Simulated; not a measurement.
# Sb2Sr2Ti2O, PBE with spin-orbit coupling: a self-consistent calculation at fixed positions

Program: an electronic-structure code (development build), plane waves with its own PAW datasets. The cell is a known structure type with other elements put in, then strained and with its atoms displaced. It was generated, and needn't be a real material.

## Input

Lengths are in Å, energies in eV and positions fractional. Keys for the starting density, mixing and convergence are left out.

```yaml
crystal:
  lattice:
    - [0.143611, 4.481481, -0.035693]
    - [4.34341, 0.143611, -0.079087]
    - [2.401184, 2.383706, -8.68756]
  atoms:
    - { symbol: Sb, position: [0.115452, 0.126732, 0.754217] }
    - { symbol: Sb, position: [0.876747, 0.865781, 0.25408] }
    - { symbol: Sr, position: [0.311771, 0.264602, 0.397936] }
    - { symbol: Sr, position: [0.656152, 0.651265, 0.631485] }
    - { symbol: Ti, position: [0.504358, 0.000868, 0.025617], spin: 1, spin_axis: [0.25755, 0.25568, -0.93183] }
    - { symbol: Ti, position: [0.931169, 0.463718, 0.042937], spin: 1, spin_axis: [0.25755, 0.25568, -0.93183] }
    - { symbol: O, position: [0.477708, 0.507319, 0.014033] }
kpoints:
  mp_grid: { grid: [4, 4, 2], shift: [0.5, 0.5, 0.5] }
magnetization:
  noncollinear: true
  spin_orbit: true
scf:
  occupations: { method: fermi_dirac, width: 0.0616 }
hamiltonian:
  pseudopotentials: { kind: paw_fr }
  xc: pbe
basis:
  ecutwfc: 420
```

## Result

- Free energy: -25635.1485 eV per cell, -3662.1641 eV per atom (its zero depends on the PAW datasets)
- Energy extrapolated to zero smearing: -25635.1063 eV per cell
- Valence electrons: 80
- k-points at the start of the run: 32
- Spin: spinor wavefunctions
- Total spin moment of the cell: about (0.7, 0.8, -0.6) μB

Electrons near each atom are the smooth valence density's integral over a sphere (radii in Å: Sb 1.40, Sr 1.40, Ti 1.40, O 0.95). The spheres may overlap, only waves up to 11 Å⁻¹ are summed, and the values aren't ionic charges. The spin moments are the program's own, under a smooth weight round each atom that overlaps its neighbours', so an atom can show some of a neighbour's spin and they needn't add up to the total.

| Atom | Electrons | Spin moment (x, y, z), μB |
|---|---|---|
| Sb 1 | 13.23 | 0.00, -0.01, 0.00 |
| Sb 2 | 13.31 | 0.00, 0.00, 0.00 |
| Sr 3 | 8.12 | 0.02, 0.03, -0.03 |
| Sr 4 | 8.11 | 0.02, 0.02, -0.02 |
| Ti 5 | 10.75 | 0.38, 0.20, 0.23 |
| Ti 6 | 10.78 | -0.05, 0.20, -0.49 |
| O 7 | 5.60 | 0.02, 0.02, -0.01 |

Long-wave Fourier components of the smooth valence density, as its integral over the cell times exp(-iG·r), in electrons:

| h k l | d, Å | Re | Im |
|---|---|---|---|
| 0 0 1 | 8.625 | 14.4 | -4.03 |
| 1 0 1 | 4.346 | 7.33 | 2.95 |
| 1 0 0 | 4.316 | 4.64 | 3.19 |
| 0 0 2 | 4.313 | 0.08 | -7.63 |
| 0 1 1 | 4.240 | 6.66 | -1.30 |
| 0 1 0 | 4.169 | 6.12 | -2.66 |
| 1 0 2 | 3.556 | -10.1 | 1.76 |
| 0 1 2 | 3.522 | -8.73 | 2.13 |
| 1 0 -1 | 3.507 | -10.2 | 4.43 |
| 0 1 -1 | 3.403 | -9.42 | -0.19 |
| 1 1 1 | 3.219 | 18.5 | 1.65 |
| 1 1 2 | 3.053 | -17.3 | -0.07 |
| 1 -1 0 | 3.017 | 16.9 | -1.92 |
| 1 1 0 | 2.980 | -14.2 | -5.95 |

This state isn't known to be the ground state.
